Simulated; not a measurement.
# BaTiO3, PBE +U: a self-consistent calculation at fixed positions

Program: an electronic-structure code (development build), plane waves with its own PAW datasets. The cell is a slab in vacuum. It was generated, and needn't be a real material.

## Input

Lengths are in Å, energies in eV and positions fractional. Keys for the starting density, mixing and convergence are left out.

```yaml
crystal:
  lattice:
    - [3.994484, 0.0, 0.0]
    - [0.149154, 4.072328, 0.0]
    - [0.0, 0.0, 18.96423187]
  atoms:
    - { symbol: Ba, position: [0.998914, 0.976607, 0.45256485] }
    - { symbol: Ti, position: [0.507125, 0.478398, 0.54657953] }
    - { symbol: O, position: [0.980365, 0.484013, 0.5487362] }
    - { symbol: O, position: [0.518566, 0.484482, 0.4482122] }
    - { symbol: O, position: [0.508422, 0.985703, 0.55178781] }
kpoints:
  mp_grid: { grid: [5, 5, 1], shift: [0.5, 0.0, 0.0] }
magnetization:
  spin_polarized: false
scf:
  occupations: { method: gaussian, width: 0.0315 }
hamiltonian:
  pseudopotentials: { kind: paw }
  xc: pbe
  hubbard:
    projectors: all-electron-ortho-atomic
    sites: [{ species: Ti, l: d, u_eff: 6.62 }]
efield:
  axis: 3
  dipole_correction: true
basis:
  ecutwfc: 420
```

## Result

- Free energy: -10152.3064 eV per cell, -2030.4613 eV per atom (its zero depends on the PAW datasets)
- Energy extrapolated to zero smearing: -10152.3064 eV per cell
- Valence electrons: 40
- k-points at the start of the run: 13
- Spin: not polarised

Electrons near each atom are the smooth valence density's integral over a sphere (radii in Å: Ba 1.40, Ti 1.40, O 0.95). The spheres may overlap, only waves up to 11 Å⁻¹ are summed, and the values aren't ionic charges.

| Atom | Electrons |
|---|---|
| Ba 1 | 7.42 |
| Ti 2 | 11.46 |
| O 3 | 5.72 |
| O 4 | 5.66 |
| O 5 | 5.68 |

Eigenvalues of the Hubbard occupation matrices (for one spin):

- Ti 2 3d: 0.15 0.15 0.16 0.27 0.29

Long-wave Fourier components of the smooth valence density, as its integral over the cell times exp(-iG·r), in electrons:

| h k l | d, Å | Re | Im |
|---|---|---|---|
| 0 0 1 | 18.964 | -37.6 | 2.41 |
| 0 0 2 | 9.482 | 30.9 | -4.65 |
| 0 0 3 | 6.321 | -21.3 | 6.51 |
| 0 0 4 | 4.741 | 10.8 | -7.79 |
| 0 1 0 | 4.072 | -8.36 | -0.95 |
| 1 0 0 | 3.992 | -8.41 | 1.98 |
| 0 1 1 | 3.982 | 8.38 | -1.09 |
| 0 1 -1 | 3.982 | 7.62 | 2.90 |
| 1 0 1 | 3.906 | 7.78 | -4.07 |
| 1 0 -1 | 3.906 | 8.17 | 0.35 |
| 0 0 5 | 3.793 | -0.88 | 8.34 |
| 0 1 2 | 3.742 | -7.63 | 2.90 |
| 0 1 -2 | 3.742 | -6.22 | -4.48 |
| 1 0 2 | 3.679 | -6.36 | 5.58 |

This state isn't known to be the ground state.
